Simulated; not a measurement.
# BaAlGeH, a composed functional: a self-consistent calculation at fixed positions

Program: an electronic-structure code (development build), plane waves with its own PAW datasets. The cell matches entry 4302558 of the Crystallography Open Database, at 0.998 times its volume per atom.

## Input

Lengths are in Å, energies in eV and positions fractional. Keys for the starting density, mixing and convergence are left out.

```yaml
crystal:
  lattice:
    - [2.170595, 3.75958, 0.0]
    - [-2.170595, 3.75958, 0.0]
    - [0.0, 0.0, 5.211679]
  atoms:
    - { symbol: Ba, position: [0.0, 0.0, 0.0] }
    - { symbol: Al, position: [0.66667, 0.66666, 0.5395] }
    - { symbol: Ge, position: [0.33333, 0.33334, 0.4551] }
    - { symbol: H, position: [0.66667, 0.66666, 0.8703] }
kpoints:
  mp_grid: { grid: [5, 5, 4], shift: [0.0, 0.0, 0.0] }
magnetization:
  spin_polarized: false
scf:
  occupations: { method: fermi_dirac }
  lower_state_search: "off"
hamiltonian:
  pseudopotentials: { kind: paw }
  xc: { exchange: r2scan, correlation: pbe }
basis:
  ecutwfc: 500
```

## Result

- Free energy: -10825.4378 eV per cell, -2706.3594 eV per atom (its zero depends on the PAW datasets)
- Energy extrapolated to zero smearing: -10825.4377 eV per cell
- Valence electrons: 28
- k-points at the start of the run: 17
- Spin: not polarised

Electrons near each atom are the smooth valence density's integral over a sphere (radii in Å: Ba 1.40, Al 1.40, Ge 1.40, H 0.66). The spheres may overlap, only waves up to 11 Å⁻¹ are summed, and the values aren't ionic charges.

| Atom | Electrons |
|---|---|
| Ba 1 | 7.38 |
| Al 2 | 2.19 |
| Ge 3 | 13.07 |
| H 4 | 0.71 |

Long-wave Fourier components of the smooth valence density, as its integral over the cell times exp(-iG·r), in electrons:

| h k l | d, Å | Re | Im |
|---|---|---|---|
| 0 0 1 | 5.212 | -6.17 | -2.32 |
| 1 1 0 | 3.760 | -1.65 | 7.95 |
| 0 1 0 | 3.760 | -1.65 | -7.95 |
| 1 0 0 | 3.760 | -1.65 | -7.95 |
| 0 1 1 | 3.049 | 5.21 | 9.22 |
| 0 1 -1 | 3.049 | 11.2 | 7.18 |
| 1 1 1 | 3.049 | 11.2 | -7.18 |
| 1 1 -1 | 3.049 | 5.21 | -9.22 |
| 1 0 1 | 3.049 | 5.21 | 9.22 |
| 1 0 -1 | 3.049 | 11.2 | 7.18 |
| 0 0 2 | 2.606 | 10.0 | 5.34 |
| 1 2 0 | 2.171 | 9.57 | 0.00 |
| 2 1 0 | 2.171 | 9.57 | 0.00 |
| 1 -1 0 | 2.171 | 9.57 | 0.00 |

This state isn't known to be the ground state.
